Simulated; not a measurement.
# Ag4Ca2, PBE: a self-consistent calculation at fixed positions

Program: an electronic-structure code (development build), plane waves with its own PAW datasets. The cell matches entry 2310070 of the Crystallography Open Database, at 1.000 times its volume per atom.

## Input

Lengths are in Å, energies in eV and positions fractional. Keys for the starting density, mixing and convergence are left out.

```yaml
crystal:
  lattice:
    - [0.0, 4.679187, 0.0]
    - [3.629369, -2.339593, 4.069293]
    - [3.629369, 2.339593, -4.069293]
  atoms:
    - { symbol: Ag, position: [0.33, 0.28, 0.12] }
    - { symbol: Ag, position: [0.33, 0.88, 0.72] }
    - { symbol: Ag, position: [0.67, 0.12, 0.28] }
    - { symbol: Ag, position: [0.67, 0.72, 0.88] }
    - { symbol: Ca, position: [0.895, 0.645, 0.355] }
    - { symbol: Ca, position: [0.105, 0.355, 0.645] }
kpoints:
  mp_grid: { grid: [5, 4, 4], shift: [0.5, 0.0, 0.0] }
magnetization:
  spin_polarized: false
scf:
  occupations: { method: fermi_dirac }
  lower_state_search: "off"
hamiltonian:
  pseudopotentials: { kind: paw }
  xc: pbe
basis:
  ecutwfc: 420
```

## Result

- Free energy: -33996.7344 eV per cell, -5666.1224 eV per atom (its zero depends on the PAW datasets)
- Energy extrapolated to zero smearing: -33996.6868 eV per cell
- Valence electrons: 96
- k-points at the start of the run: 27
- Spin: not polarised

Electrons near each atom are the smooth valence density's integral over a sphere (radii in Å: Ag 1.40, Ca 1.40). The spheres may overlap, only waves up to 11 Å⁻¹ are summed, and the values aren't ionic charges.

| Atom | Electrons |
|---|---|
| Ag 1 | 18.12 |
| Ag 2 | 18.12 |
| Ag 3 | 18.12 |
| Ag 4 | 18.12 |
| Ca 5 | 8.46 |
| Ca 6 | 8.46 |

Long-wave Fourier components of the smooth valence density, as its integral over the cell times exp(-iG·r), in electrons:

| h k l | d, Å | Re | Im |
|---|---|---|---|
| 0 0 1 | 5.417 | 8.17 | 0.00 |
| 0 1 0 | 5.417 | 8.17 | 0.00 |
| 0 1 -1 | 4.069 | 28.9 | 0.00 |
| 1 -1 1 | 4.056 | 18.1 | 0.00 |
| 1 0 0 | 4.056 | -18.1 | 0.00 |
| 0 1 1 | 3.629 | -33.3 | 0.00 |
| 1 0 -1 | 2.828 | -22.7 | 0.00 |
| 1 -1 2 | 2.828 | 22.7 | 0.00 |
| 1 1 0 | 2.828 | -22.7 | 0.00 |
| 1 -2 1 | 2.828 | 22.7 | 0.00 |
| 0 0 2 | 2.709 | -22.8 | 0.00 |
| 0 2 0 | 2.709 | -22.8 | 0.00 |
| 1 0 2 | 2.705 | -26.2 | 0.00 |
| 1 -2 0 | 2.705 | -26.2 | 0.00 |

This state isn't known to be the ground state.
